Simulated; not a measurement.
# Se2O4Gd4, PBE: a self-consistent calculation at fixed positions

Program: an electronic-structure code (development build), plane waves with its own PAW datasets. The cell matches entry 2310835 of the Crystallography Open Database, at 1.010 times its volume per atom.

## Input

Lengths are in Å, energies in eV and positions fractional. Keys for the starting density, mixing and convergence are left out.

```yaml
crystal:
  lattice:
    - [3.88531099, 0.0, 6.8757866]
    - [-1.94265549, 3.36478164, 0.0]
    - [3.88531099, 0.0, -6.8757866]
  atoms:
    - { symbol: Se, position: [0.0, 0.0, 0.0], spin: 0.0 }
    - { symbol: Se, position: [0.5, 0.0, 0.5], spin: 0.0 }
    - { symbol: O, position: [0.47665, 0.6667, 0.85665], spin: 0.0 }
    - { symbol: O, position: [0.97665, 0.6667, 0.35665], spin: 0.0 }
    - { symbol: O, position: [0.02335, 0.3333, 0.64335], spin: 0.0 }
    - { symbol: O, position: [0.52335, 0.3333, 0.14335], spin: 0.0 }
    - { symbol: Gd, position: [0.31165, 0.6667, 0.02165], spin: 7.0 }
    - { symbol: Gd, position: [0.81165, 0.6667, 0.52165], spin: -7.0 }
    - { symbol: Gd, position: [0.18835, 0.3333, 0.47835], spin: 7.0 }
    - { symbol: Gd, position: [0.68835, 0.3333, 0.97835], spin: -7.0 }
kpoints:
  mp_grid: { grid: [3, 5, 3], shift: [0.5, 0.0, 0.5] }
magnetization:
  spin_polarized: true
scf:
  occupations: { method: fermi_dirac }
hamiltonian:
  pseudopotentials: { kind: paw }
  xc: pbe
basis:
  ecutwfc: 420
```

## Result

- Free energy: -50557.4561 eV per cell, -5055.7456 eV per atom (its zero depends on the PAW datasets)
- Energy extrapolated to zero smearing: -50557.4560 eV per cell
- Valence electrons: 128
- k-points at the start of the run: 23
- Spin: collinear
- Total spin moment of the cell: about 0.0 μB

Electrons near each atom are the smooth valence density's integral over a sphere (radii in Å: Se 1.40, O 0.95, Gd 1.40). The spheres may overlap, only waves up to 11 Å⁻¹ are summed, and the values aren't ionic charges. The spin moments are the program's own, from other spheres that don't overlap.

| Atom | Electrons | Spin moment, μB |
|---|---|---|
| Se 1 | 15.19 | 0.00 |
| Se 2 | 15.19 | 0.00 |
| O 3 | 5.70 | 0.00 |
| O 4 | 5.70 | 0.00 |
| O 5 | 5.70 | 0.00 |
| O 6 | 5.70 | 0.00 |
| Gd 7 | 15.80 | 6.77 |
| Gd 8 | 15.80 | -6.77 |
| Gd 9 | 15.80 | 6.77 |
| Gd 10 | 15.80 | -6.77 |

Long-wave Fourier components of the smooth valence density, as its integral over the cell times exp(-iG·r), in electrons:

| h k l | d, Å | Re | Im |
|---|---|---|---|
| 1 0 -1 | 6.876 | -2.75 | 0.00 |
| 2 0 -2 | 3.438 | -15.5 | 0.00 |
| 0 1 0 | 3.365 | -9.22 | 0.00 |
| 1 0 1 | 3.365 | -9.22 | 0.00 |
| 1 -1 1 | 3.365 | -9.26 | 0.00 |
| 1 1 -1 | 3.022 | 58.4 | 0.00 |
| 1 -1 -1 | 3.022 | 9.68 | 0.00 |
| 2 0 0 | 3.022 | 9.68 | 0.00 |
| 0 0 2 | 3.022 | 58.4 | 0.00 |
| 2 -1 0 | 3.022 | 58.4 | 0.00 |
| 0 1 -2 | 3.022 | 9.71 | 0.00 |
| 2 1 -2 | 2.405 | 31.7 | 0.00 |
| 2 -1 -2 | 2.405 | 33.5 | 0.00 |
| 3 0 -1 | 2.405 | 33.5 | 0.00 |

This state isn't known to be the ground state.
